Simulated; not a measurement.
# WCu2S4, a composed functional: a self-consistent calculation at fixed positions

Program: an electronic-structure code (development build), plane waves with its own PAW datasets. The cell matches entry 7117863 of the Crystallography Open Database, at 0.970 times its volume per atom.

## Input

Lengths are in Å, energies in eV and positions fractional. Keys for the starting density, mixing and convergence are left out.

```yaml
crystal:
  lattice:
    - [0.0, 5.389926, 0.0]
    - [5.389926, 0.0, 0.0]
    - [2.694963, 2.694963, -4.984088]
  atoms:
    - { symbol: W, position: [0.0, 0.0, 0.0] }
    - { symbol: Cu, position: [0.0, 0.5, 0.0] }
    - { symbol: Cu, position: [0.5, 0.0, 0.0] }
    - { symbol: S, position: [0.357, 0.357, 0.7622] }
    - { symbol: S, position: [0.643, 0.1192, 0.2378] }
    - { symbol: S, position: [0.8808, 0.8808, 0.7622] }
    - { symbol: S, position: [0.1192, 0.643, 0.2378] }
kpoints:
  mp_grid: { grid: [2, 2, 2], shift: [0, 0, 0] }
magnetization:
  spin_polarized: false
scf:
  occupations: { method: gaussian, width: 0.069 }
hamiltonian:
  pseudopotentials: { kind: paw }
  xc:
    exchange: pbe
    correlation: pbe
    exx: { coeff: 0.124, omega: 0.281 }
basis:
  ecutwfc: 420
```

## Result

The hybrid ran on the mesh above. Its free energy and density were then corrected to a 4×4×4 mesh, by adding the change that a PBE run showed between the two meshes.

- Free energy: -27246.5949 eV per cell, -3892.3707 eV per atom (its zero depends on the PAW datasets)
- Valence electrons: 76
- k-points at the start of the run: 4
- Spin: not polarised

Electrons near each atom are the smooth valence density's integral over a sphere (radii in Å: W 1.40, Cu 1.40, S 1.32). The spheres may overlap, only waves up to 11 Å⁻¹ are summed, and the values aren't ionic charges.

| Atom | Electrons |
|---|---|
| W 1 | 13.22 |
| Cu 2 | 19.09 |
| Cu 3 | 19.09 |
| S 4 | 5.62 |
| S 5 | 5.62 |
| S 6 | 5.62 |
| S 7 | 5.62 |

Long-wave Fourier components of the smooth valence density, as its integral over the cell times exp(-iG·r), in electrons:

| h k l | d, Å | Re | Im |
|---|---|---|---|
| 0 0 1 | 4.984 | 46.1 | 0.00 |
| 0 1 0 | 4.741 | 11.4 | 0.00 |
| 0 1 1 | 4.741 | 11.4 | 0.00 |
| 1 0 0 | 4.741 | 11.4 | 0.00 |
| 1 0 1 | 4.741 | 11.4 | 0.00 |
| 1 1 1 | 3.811 | -22.6 | 0.00 |
| 1 -1 0 | 3.811 | -22.6 | 0.00 |
| 1 1 0 | 3.027 | -21.9 | 10.5 |
| 1 1 2 | 3.027 | -21.9 | -10.5 |
| 1 -1 1 | 3.027 | -21.9 | 10.5 |
| 1 -1 -1 | 3.027 | -21.9 | -10.5 |
| 0 1 2 | 2.829 | 6.30 | 0.00 |
| 0 1 -1 | 2.829 | 6.30 | 0.00 |
| 1 0 2 | 2.829 | 6.30 | 0.00 |

This state isn't known to be the ground state.
